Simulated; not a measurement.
# RuSr2H6, a composed functional: a self-consistent calculation at fixed positions

Program: an electronic-structure code (development build), plane waves with its own PAW datasets. The cell is strained, with displaced atoms. It was generated, and needn't be a real material.

## Input

Lengths are in Å, energies in eV and positions fractional. Keys for the starting density, mixing and convergence are left out.

```yaml
crystal:
  lattice:
    - [0.184039, 3.87398, 3.748941]
    - [3.84557, 0.197144, 3.735835]
    - [3.921441, 3.936746, 0.121273]
  atoms:
    - { symbol: Ru, position: [0.01036, 0.977483, 0.00273] }
    - { symbol: Sr, position: [0.247897, 0.251305, 0.234111] }
    - { symbol: Sr, position: [0.755184, 0.74885, 0.751138] }
    - { symbol: H, position: [0.779013, 0.20955, 0.230245] }
    - { symbol: H, position: [0.226342, 0.778464, 0.216538] }
    - { symbol: H, position: [0.230183, 0.782059, 0.776729] }
    - { symbol: H, position: [0.769829, 0.222177, 0.771848] }
    - { symbol: H, position: [0.225912, 0.224931, 0.783828] }
    - { symbol: H, position: [0.773597, 0.783266, 0.218233] }
kpoints:
  mp_grid: { grid: [4, 4, 4], shift: [0.5, 0.5, 0.0] }
magnetization:
  spin_polarized: false
scf:
  occupations: { method: cold, width: 0.054 }
  lower_state_search: "off"
hamiltonian:
  pseudopotentials: { kind: paw }
  xc:
    exchange: { pbe: { weight: 1.0, kappa: 1.159, mu: 0.1614 } }
    correlation: lyp
basis:
  ecutwfc: 420
```

## Result

- Free energy: -12956.4590 eV per cell, -1439.6066 eV per atom (its zero depends on the PAW datasets)
- Energy extrapolated to zero smearing: -12956.4590 eV per cell
- Valence electrons: 42
- k-points at the start of the run: 32
- Spin: not polarised

Electrons near each atom are the smooth valence density's integral over a sphere (radii in Å: Ru 1.40, Sr 1.40, H 0.66). The spheres may overlap, only waves up to 11 Å⁻¹ are summed, and the values aren't ionic charges.

| Atom | Electrons |
|---|---|
| Ru 1 | 15.84 |
| Sr 2 | 8.07 |
| Sr 3 | 8.06 |
| H 4 | 0.70 |
| H 5 | 0.73 |
| H 6 | 0.76 |
| H 7 | 0.68 |
| H 8 | 0.71 |
| H 9 | 0.76 |

Long-wave Fourier components of the smooth valence density, as its integral over the cell times exp(-iG·r), in electrons:

| h k l | d, Å | Re | Im |
|---|---|---|---|
| 1 1 1 | 4.531 | 12.7 | 0.72 |
| 0 0 1 | 4.339 | 14.1 | -0.18 |
| 1 0 0 | 4.250 | 13.4 | -0.82 |
| 0 1 0 | 4.231 | 13.1 | 1.75 |
| 1 0 1 | 3.798 | 1.60 | -1.60 |
| 0 1 1 | 3.784 | 1.56 | 0.94 |
| 1 1 0 | 3.679 | 1.58 | 1.07 |
| 1 1 2 | 2.776 | 16.0 | 0.97 |
| 2 1 1 | 2.689 | 15.4 | 0.05 |
| 1 2 1 | 2.674 | 15.2 | 2.15 |
| 1 0 -1 | 2.603 | 14.8 | -0.86 |
| 0 1 -1 | 2.598 | 14.7 | 1.11 |
| 1 -1 0 | 2.595 | 14.6 | -1.72 |
| 2 1 2 | 2.356 | 8.03 | -0.18 |

This state isn't known to be the ground state.
